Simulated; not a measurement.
# S2I6B2, PBE: a self-consistent calculation at fixed positions

Program: an electronic-structure code (development build), plane waves with its own PAW datasets. The cell is a known structure type with other elements put in, then strained and with its atoms displaced. It was generated, and needn't be a real material.

## Input

Lengths are in Å, energies in eV and positions fractional. Keys for the starting density, mixing and convergence are left out.

```yaml
crystal:
  lattice:
    - [8.873088, -0.047725, -0.143961]
    - [-0.038313, 6.819016, -0.07281]
    - [-1.841695, -0.04727, 5.459325]
  atoms:
    - { symbol: S, position: [0.777627, 0.250264, 0.627642] }
    - { symbol: S, position: [0.220191, 0.746537, 0.380906] }
    - { symbol: I, position: [0.378979, 0.247424, 0.318987] }
    - { symbol: I, position: [0.626643, 0.751586, 0.686402] }
    - { symbol: B, position: [0.222136, 0.243018, 0.005238] }
    - { symbol: B, position: [0.781819, 0.752495, 0.001987] }
    - { symbol: I, position: [0.181194, 0.018331, 0.84825] }
    - { symbol: I, position: [0.820098, 0.523228, 0.156446] }
    - { symbol: I, position: [0.822627, 0.983836, 0.167908] }
    - { symbol: I, position: [0.179006, 0.482702, 0.840047] }
kpoints:
  mp_grid: { grid: [2, 3, 4], shift: [0.5, 0.0, 0.0] }
magnetization:
  spin_polarized: false
scf:
  occupations: { method: fermi_dirac }
  lower_state_search: "off"
hamiltonian:
  pseudopotentials: { kind: paw }
  xc: pbe
basis:
  ecutwfc: 420
```

## Result

- Free energy: -47180.0590 eV per cell, -4718.0059 eV per atom (its zero depends on the PAW datasets)
- Energy extrapolated to zero smearing: -47179.8355 eV per cell
- Valence electrons: 120
- k-points at the start of the run: 12
- Spin: not polarised

Electrons near each atom are the smooth valence density's integral over a sphere (radii in Å: S 1.32, I 1.40, B 1.15). The spheres may overlap, only waves up to 11 Å⁻¹ are summed, and the values aren't ionic charges.

| Atom | Electrons |
|---|---|
| S 1 | 4.89 |
| S 2 | 4.89 |
| I 3 | 15.35 |
| I 4 | 15.34 |
| B 5 | 4.20 |
| B 6 | 4.22 |
| I 7 | 15.51 |
| I 8 | 15.43 |
| I 9 | 15.43 |
| I 10 | 15.33 |

Long-wave Fourier components of the smooth valence density, as its integral over the cell times exp(-iG·r), in electrons:

| h k l | d, Å | Re | Im |
|---|---|---|---|
| 1 0 0 | 8.361 | 7.53 | 0.27 |
| 0 1 0 | 6.818 | 0.48 | 0.35 |
| 1 0 -1 | 5.465 | 2.82 | -0.29 |
| 0 0 1 | 5.428 | 17.0 | -0.33 |
| 1 -1 0 | 5.329 | 20.8 | -0.74 |
| 1 1 0 | 5.239 | -21.1 | 0.52 |
| 0 1 -1 | 4.291 | 12.6 | 1.27 |
| 1 1 -1 | 4.286 | -25.2 | -1.19 |
| 1 -1 -1 | 4.243 | 25.2 | -0.22 |
| 0 1 1 | 4.203 | -12.7 | -0.61 |
| 2 0 0 | 4.180 | -42.7 | 0.28 |
| 2 0 -1 | 4.028 | -68.8 | 0.18 |
| 1 0 1 | 3.983 | 34.4 | -0.79 |
| 2 -1 0 | 3.592 | -19.9 | 1.45 |

This state isn't known to be the ground state.
